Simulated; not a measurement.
# HoN, PBEsol: a self-consistent calculation at fixed positions

Program: an electronic-structure code (development build), plane waves with its own PAW datasets. The cell is a known structure type with other elements put in, then strained and with its atoms displaced. It was generated, and needn't be a real material.

## Input

Lengths are in Å, energies in eV and positions fractional. Keys for the starting density, mixing and convergence are left out.

```yaml
crystal:
  lattice:
    - [0.022806, 2.557808, 2.538098]
    - [2.589957, 0.00746, 2.553443]
    - [2.580011, 2.563207, 0.017407]
  atoms:
    - { symbol: Ho, position: [0.983789, 0.049579, 0.983975] }
    - { symbol: "N", position: [0.46067, 0.521652, 0.479055] }
kpoints:
  mp_grid: { grid: [6, 6, 6], shift: [0.0, 0.0, 0.5] }
magnetization:
  spin_polarized: true
scf:
  occupations: { method: fermi_dirac }
hamiltonian:
  pseudopotentials: { kind: paw }
  xc: pbesol
basis:
  ecutwfc: 420
```

## Result

- Free energy: -11589.2026 eV per cell, -5794.6013 eV per atom (its zero depends on the PAW datasets)
- Energy extrapolated to zero smearing: -11589.1644 eV per cell
- Valence electrons: 26
- k-points at the start of the run: 108
- Spin: collinear
- Total spin moment of the cell: about 4.0 μB

Electrons near each atom are the smooth valence density's integral over a sphere (radii in Å: Ho 1.40, N 1.02). The spheres may overlap, only waves up to 11 Å⁻¹ are summed, and the values aren't ionic charges. The spin moments are the program's own, from other spheres that don't overlap.

| Atom | Electrons | Spin moment, μB |
|---|---|---|
| Ho 1 | 18.81 | 3.82 |
| N 2 | 4.68 | 0.08 |

Long-wave Fourier components of the smooth valence density, as its integral over the cell times exp(-iG·r), in electrons:

| h k l | d, Å | Re | Im |
|---|---|---|---|
| 1 1 1 | 2.969 | 9.94 | -2.30 |
| 0 1 0 | 2.958 | 9.28 | -3.63 |
| 0 0 1 | 2.942 | 9.83 | 0.89 |
| 1 0 0 | 2.934 | 9.89 | 0.51 |
| 0 1 1 | 2.573 | 14.7 | -2.51 |
| 1 0 1 | 2.557 | 14.4 | 3.50 |
| 1 1 0 | 2.537 | 14.5 | -2.12 |
| 1 2 1 | 1.818 | 9.07 | -3.16 |
| 1 1 2 | 1.818 | 9.68 | 0.53 |
| 1 -1 0 | 1.809 | 8.91 | 3.86 |
| 2 1 1 | 1.802 | 9.46 | 0.69 |
| 0 1 -1 | 1.800 | 8.90 | -3.64 |
| 1 0 -1 | 1.795 | 9.58 | 0.19 |
| 1 2 2 | 1.557 | 5.04 | -2.27 |

This state isn't known to be the ground state. An open f shell has many self-consistent states, and a run often ends in a higher one.
